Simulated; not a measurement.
# Ba2Co2S4, r2SCAN: a self-consistent calculation at fixed positions

Program: an electronic-structure code (development build), plane waves with its own PAW datasets. The cell matches entry 2020225 of the Crystallography Open Database, at 1.041 times its volume per atom.

## Input

Lengths are in Å, energies in eV and positions fractional. Keys for the starting density, mixing and convergence are left out.

```yaml
crystal:
  lattice:
    - [4.63155193, 0.0, 0.0]
    - [0.0, 9.05736972, 0.0]
    - [-4.59644538, 0.0, 4.63510921]
  atoms:
    - { symbol: Ba, position: [0.0, 0.1976, 0.25], spin: 0.0 }
    - { symbol: Ba, position: [0.0, 0.8024, 0.75], spin: 0.0 }
    - { symbol: Co, position: [0.0, 0.5938, 0.25], spin: 3.0 }
    - { symbol: Co, position: [0.0, 0.4062, 0.75], spin: -3.0 }
    - { symbol: S, position: [0.0, 0.849, 0.25], spin: 0.0 }
    - { symbol: S, position: [0.0, 0.151, 0.75], spin: 0.0 }
    - { symbol: S, position: [0.5, 0.5, 0.25], spin: 0.0 }
    - { symbol: S, position: [0.5, 0.5, 0.75], spin: 0.0 }
kpoints:
  mp_grid: { grid: [6, 2, 4], shift: [0.5, 0.5, 0.5] }
magnetization:
  spin_polarized: true
scf:
  occupations: { method: fermi_dirac }
hamiltonian:
  pseudopotentials: { kind: paw }
  xc: r2scan
basis:
  ecutwfc: 500
```

## Result

- Free energy: -25826.3467 eV per cell, -3228.2933 eV per atom (its zero depends on the PAW datasets)
- Energy extrapolated to zero smearing: -25826.3159 eV per cell
- Valence electrons: 78
- k-points at the start of the run: 12
- Spin: collinear
- Total spin moment of the cell: about 0.0 μB

Electrons near each atom are the smooth valence density's integral over a sphere (radii in Å: Ba 1.40, Co 1.39, S 1.32). The spheres may overlap, only waves up to 11 Å⁻¹ are summed, and the values aren't ionic charges. The spin moments are the program's own, from other spheres that don't overlap.

| Atom | Electrons | Spin moment, μB |
|---|---|---|
| Ba 1 | 7.31 | 0.01 |
| Ba 2 | 7.31 | -0.01 |
| Co 3 | 16.33 | 2.31 |
| Co 4 | 16.33 | -2.32 |
| S 5 | 5.37 | 0.06 |
| S 6 | 5.38 | -0.06 |
| S 7 | 5.43 | 0.00 |
| S 8 | 5.43 | 0.00 |

Long-wave Fourier components of the smooth valence density, as the integral over the cell of the density times exp(-iG·r), in electrons:

| h k l | d, Å | Re | Im |
|---|---|---|---|
| 0 1 0 | 9.057 | -26.1 | 0.00 |
| 0 2 0 | 4.529 | 7.59 | 0.00 |
| 0 1 1 | 4.126 | 12.3 | 0.00 |
| 0 1 -1 | 4.126 | -12.3 | 0.00 |
| 1 1 -1 | 4.124 | -12.3 | 0.00 |
| 1 -1 -1 | 4.124 | 12.3 | 0.00 |
| 1 0 0 | 3.289 | 34.0 | 0.00 |
| 1 0 -2 | 3.264 | -33.8 | 0.00 |
| 0 2 1 | 3.239 | -22.9 | 0.00 |
| 0 2 -1 | 3.239 | 22.9 | 0.00 |
| 1 2 -1 | 3.238 | 22.9 | 0.00 |
| 1 -2 -1 | 3.238 | -22.9 | 0.00 |
| 1 1 0 | 3.091 | -9.81 | 0.03 |
| 1 -1 0 | 3.091 | -9.81 | -0.03 |

This state isn't known to be the ground state.
